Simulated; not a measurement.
# Si2Ru3La, PBE: a self-consistent calculation at fixed positions

Program: an electronic-structure code (development build), plane waves with its own PAW datasets. The cell is a known structure type with other elements put in, then strained and with its atoms displaced. It was generated, and needn't be a real material.

## Input

Lengths are in Å, energies in eV and positions fractional. Keys for the starting density, mixing and convergence are left out.

```yaml
crystal:
  lattice:
    - [3.105885, 5.190623, 0.032104]
    - [-3.078871, 5.175027, -0.07994]
    - [0.06009, -0.014812, 3.134428]
  atoms:
    - { symbol: Si, position: [0.343873, 0.331184, 0.971818] }
    - { symbol: Si, position: [0.668136, 0.678642, 0.992407] }
    - { symbol: Ru, position: [0.49378, 0.501183, 0.509189] }
    - { symbol: Ru, position: [0.507341, 0.995905, 0.50434] }
    - { symbol: Ru, position: [0.017341, 0.483866, 0.519695] }
    - { symbol: La, position: [0.994606, 0.003493, 0.997397] }
kpoints:
  mp_grid: { grid: [4, 4, 6], shift: [0.0, 0.0, 0.0] }
magnetization:
  spin_polarized: false
scf:
  occupations: { method: fermi_dirac }
  lower_state_search: "off"
hamiltonian:
  pseudopotentials: { kind: paw }
  xc: pbe
basis:
  ecutwfc: 420
```

## Result

- Free energy: -25160.9235 eV per cell, -4193.4873 eV per atom (its zero depends on the PAW datasets)
- Energy extrapolated to zero smearing: -25160.8729 eV per cell
- Valence electrons: 67
- k-points at the start of the run: 52
- Spin: not polarised

Electrons near each atom are the smooth valence density's integral over a sphere (radii in Å: Si 1.40, Ru 1.40, La 1.40). The spheres may overlap, only waves up to 11 Å⁻¹ are summed, and the values aren't ionic charges.

| Atom | Electrons |
|---|---|
| Si 1 | 4.51 |
| Si 2 | 4.22 |
| Ru 3 | 15.48 |
| Ru 4 | 15.51 |
| Ru 5 | 15.39 |
| La 6 | 8.25 |

Long-wave Fourier components of the smooth valence density, as its integral over the cell times exp(-iG·r), in electrons:

| h k l | d, Å | Re | Im |
|---|---|---|---|
| 1 0 0 | 5.322 | -8.72 | -1.02 |
| 0 1 0 | 5.296 | -8.25 | -1.02 |
| 1 1 0 | 5.183 | -8.54 | 1.09 |
| 0 0 1 | 3.133 | -23.4 | 2.53 |
| 1 -1 0 | 3.091 | -3.34 | 3.52 |
| 2 1 0 | 3.023 | -3.60 | -0.26 |
| 1 2 0 | 3.009 | -3.74 | 0.31 |
| 0 1 -1 | 2.741 | 11.1 | 1.99 |
| 1 0 1 | 2.732 | 11.7 | 1.31 |
| 1 1 -1 | 2.692 | 11.2 | 0.43 |
| 1 1 1 | 2.670 | 10.8 | -1.30 |
| 1 0 -1 | 2.668 | 10.9 | 0.74 |
| 2 0 0 | 2.661 | 27.8 | -1.73 |
| 0 1 1 | 2.654 | 11.1 | -0.85 |

This state isn't known to be the ground state.
